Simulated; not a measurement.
# TePb, RPBE: a self-consistent calculation at fixed positions

Program: an electronic-structure code (development build), plane waves with its own PAW datasets. The cell is a crystal's, with a point defect. It was generated, and needn't be a real material.

## Input

Lengths are in Å, energies in eV and positions fractional. Keys for the starting density, mixing and convergence are left out.

```yaml
crystal:
  lattice:
    - [0.082507, 3.266009, 3.29915]
    - [3.338822, 0.033902, 3.347755]
    - [3.34059, 3.316382, 0.032134]
  atoms:
    - { symbol: Te, position: [0.253038, 0.246772, 0.252166] }
    - { symbol: Pb, position: [0.985298, 0.012255, 0.997856] }
kpoints:
  mp_grid: { grid: [5, 5, 5], shift: [0.0, 0.0, 0.0] }
magnetization:
  spin_polarized: false
scf:
  occupations: { method: fermi_dirac }
  lower_state_search: "off"
hamiltonian:
  pseudopotentials: { kind: paw }
  xc: rpbe
basis:
  ecutwfc: 420
```

## Result

- Free energy: -18909.8524 eV per cell, -9454.9262 eV per atom (its zero depends on the PAW datasets)
- Energy extrapolated to zero smearing: -18909.8410 eV per cell
- Valence electrons: 30
- k-points at the start of the run: 63
- Spin: not polarised

Electrons near each atom are the smooth valence density's integral over a sphere (radii in Å: Te 1.40, Pb 1.40). The spheres may overlap, only waves up to 11 Å⁻¹ are summed, and the values aren't ionic charges.

| Atom | Electrons |
|---|---|
| Te 1 | 14.29 |
| Pb 2 | 12.13 |

Long-wave Fourier components of the smooth valence density, as its integral over the cell times exp(-iG·r), in electrons:

| h k l | d, Å | Re | Im |
|---|---|---|---|
| 1 1 1 | 3.860 | 9.41 | 11.6 |
| 0 0 1 | 3.810 | 9.03 | -11.2 |
| 0 1 0 | 3.807 | 9.38 | -12.0 |
| 1 0 0 | 3.733 | 8.79 | -10.3 |
| 1 1 0 | 3.307 | -1.96 | 0.10 |
| 0 1 1 | 3.297 | -1.97 | -0.58 |
| 1 0 1 | 3.273 | -1.99 | 1.17 |
| 1 2 1 | 2.364 | 13.0 | -0.22 |
| 1 1 2 | 2.353 | 12.9 | 0.04 |
| 0 1 -1 | 2.333 | 12.7 | -0.25 |
| 2 1 1 | 2.320 | 12.6 | 0.42 |
| 1 0 -1 | 2.307 | 12.5 | 0.38 |
| 1 -1 0 | 2.294 | 12.4 | 0.61 |
| 1 2 2 | 2.014 | 4.29 | -6.15 |

This state isn't known to be the ground state.
